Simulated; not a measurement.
# ErNi2Si2, PBE: a self-consistent calculation at fixed positions

Program: an electronic-structure code (development build), plane waves with its own PAW datasets. The cell is strained, with displaced atoms. It was generated, and needn't be a real material.

## Input

Lengths are in Å, energies in eV and positions fractional. Keys for the starting density, mixing and convergence are left out.

```yaml
crystal:
  lattice:
    - [-0.035043, 3.758084, 0.017527]
    - [3.940076, -0.035043, -0.014791]
    - [1.970414, 1.840312, -4.765578]
  atoms:
    - { symbol: Er, position: [0.047339, 0.900618, 0.020265] }
    - { symbol: Ni, position: [0.763283, 0.20879, 0.488501] }
    - { symbol: Ni, position: [0.189006, 0.729804, 0.514693] }
    - { symbol: Si, position: [0.357443, 0.402749, 0.242399] }
    - { symbol: Si, position: [0.600064, 0.606869, 0.7008] }
kpoints:
  mp_grid: { grid: [5, 5, 4], shift: [0.0, 0.0, 0.5] }
magnetization:
  spin_polarized: false
scf:
  occupations: { method: fermi_dirac }
  lower_state_search: "off"
hamiltonian:
  pseudopotentials: { kind: paw }
  xc: pbe
basis:
  ecutwfc: 420
```

## Result

- Free energy: -25039.2721 eV per cell, -5007.8544 eV per atom (its zero depends on the PAW datasets)
- Energy extrapolated to zero smearing: -25038.9915 eV per cell
- Valence electrons: 66
- k-points at the start of the run: 50
- Spin: not polarised

Electrons near each atom are the smooth valence density's integral over a sphere (radii in Å: Er 1.40, Ni 1.38, Si 1.40). The spheres may overlap, only waves up to 11 Å⁻¹ are summed, and the values aren't ionic charges.

| Atom | Electrons |
|---|---|
| Er 1 | 20.24 |
| Ni 2 | 18.33 |
| Ni 3 | 18.42 |
| Si 4 | 3.97 |
| Si 5 | 4.28 |

Long-wave Fourier components of the smooth valence density, as its integral over the cell times exp(-iG·r), in electrons:

| h k l | d, Å | Re | Im |
|---|---|---|---|
| 0 0 1 | 4.767 | -14.4 | -2.12 |
| 0 1 1 | 3.650 | 8.34 | 6.79 |
| 0 1 0 | 3.631 | 12.3 | 10.0 |
| 1 0 0 | 3.507 | 19.7 | -4.03 |
| 1 0 1 | 3.485 | 8.37 | -7.81 |
| 1 -1 0 | 2.744 | -15.1 | -9.48 |
| 1 1 1 | 2.695 | -9.67 | -5.33 |
| 0 1 2 | 2.482 | 18.3 | 5.87 |
| 0 1 -1 | 2.465 | 10.3 | 8.50 |
| 1 0 -1 | 2.437 | 5.56 | -3.34 |
| 1 0 2 | 2.416 | 12.8 | -5.86 |
| 1 -1 -1 | 2.390 | 30.5 | -9.43 |
| 0 0 2 | 2.383 | 34.4 | -3.90 |
| 1 -1 1 | 2.366 | 29.2 | -11.7 |

This state isn't known to be the ground state.
